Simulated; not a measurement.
# Ge2Au2Y2, PBE: a self-consistent calculation at fixed positions

Program: an electronic-structure code (development build), plane waves with its own PAW datasets. The cell matches entry 1510171 of the Crystallography Open Database, at 0.997 times its volume per atom.

## Input

Lengths are in Å, energies in eV and positions fractional. Keys for the starting density, mixing and convergence are left out.

```yaml
crystal:
  lattice:
    - [2.202567, 3.814956, 0.0]
    - [-2.202567, 3.814956, 0.0]
    - [0.0, 0.0, 7.300537]
  atoms:
    - { symbol: Ge, position: [0.3333, 0.3334, 0.825] }
    - { symbol: Ge, position: [0.6666, 0.6667, 0.325] }
    - { symbol: Au, position: [0.3333, 0.3334, 0.25] }
    - { symbol: Au, position: [0.6666, 0.6667, 0.75] }
    - { symbol: "Y", position: [0.0, 0.0, 0.0341] }
    - { symbol: "Y", position: [0.0, 0.0, 0.5341] }
kpoints:
  mp_grid: { grid: [5, 5, 3], shift: [0.0, 0.0, 0.0] }
magnetization:
  spin_polarized: false
scf:
  occupations: { method: fermi_dirac }
  lower_state_search: "off"
hamiltonian:
  pseudopotentials: { kind: paw }
  xc: pbe
basis:
  ecutwfc: 420
```

## Result

- Free energy: -42591.0365 eV per cell, -7098.5061 eV per atom (its zero depends on the PAW datasets)
- Energy extrapolated to zero smearing: -42591.0140 eV per cell
- Valence electrons: 88
- k-points at the start of the run: 24
- Spin: not polarised

Electrons near each atom are the smooth valence density's integral over a sphere (radii in Å: Ge 1.40, Au 1.40, Y 1.40). The spheres may overlap, only waves up to 11 Å⁻¹ are summed, and the values aren't ionic charges.

| Atom | Electrons |
|---|---|
| Ge 1 | 13.15 |
| Ge 2 | 13.15 |
| Au 3 | 18.08 |
| Au 4 | 18.08 |
| Y 5 | 8.89 |
| Y 6 | 8.89 |

Long-wave Fourier components of the smooth valence density, as its integral over the cell times exp(-iG·r), in electrons:

| h k l | d, Å | Re | Im |
|---|---|---|---|
| 0 1 0 | 3.815 | -11.6 | 0.01 |
| 1 0 0 | 3.815 | -11.6 | -0.01 |
| 1 1 0 | 3.815 | -11.6 | 0.00 |
| 0 0 2 | 3.650 | -28.0 | 12.0 |
| 0 1 1 | 3.381 | -6.39 | -8.17 |
| 0 1 -1 | 3.381 | 6.39 | -8.18 |
| 1 0 1 | 3.381 | -6.39 | -8.18 |
| 1 0 -1 | 3.381 | 6.39 | -8.17 |
| 1 1 1 | 3.381 | 6.39 | 8.18 |
| 1 1 -1 | 3.381 | -6.39 | 8.18 |
| 0 1 2 | 2.637 | 23.6 | -10.9 |
| 0 1 -2 | 2.637 | 23.6 | 10.9 |
| 1 0 2 | 2.637 | 23.6 | -10.9 |
| 1 0 -2 | 2.637 | 23.6 | 10.9 |

This state isn't known to be the ground state.
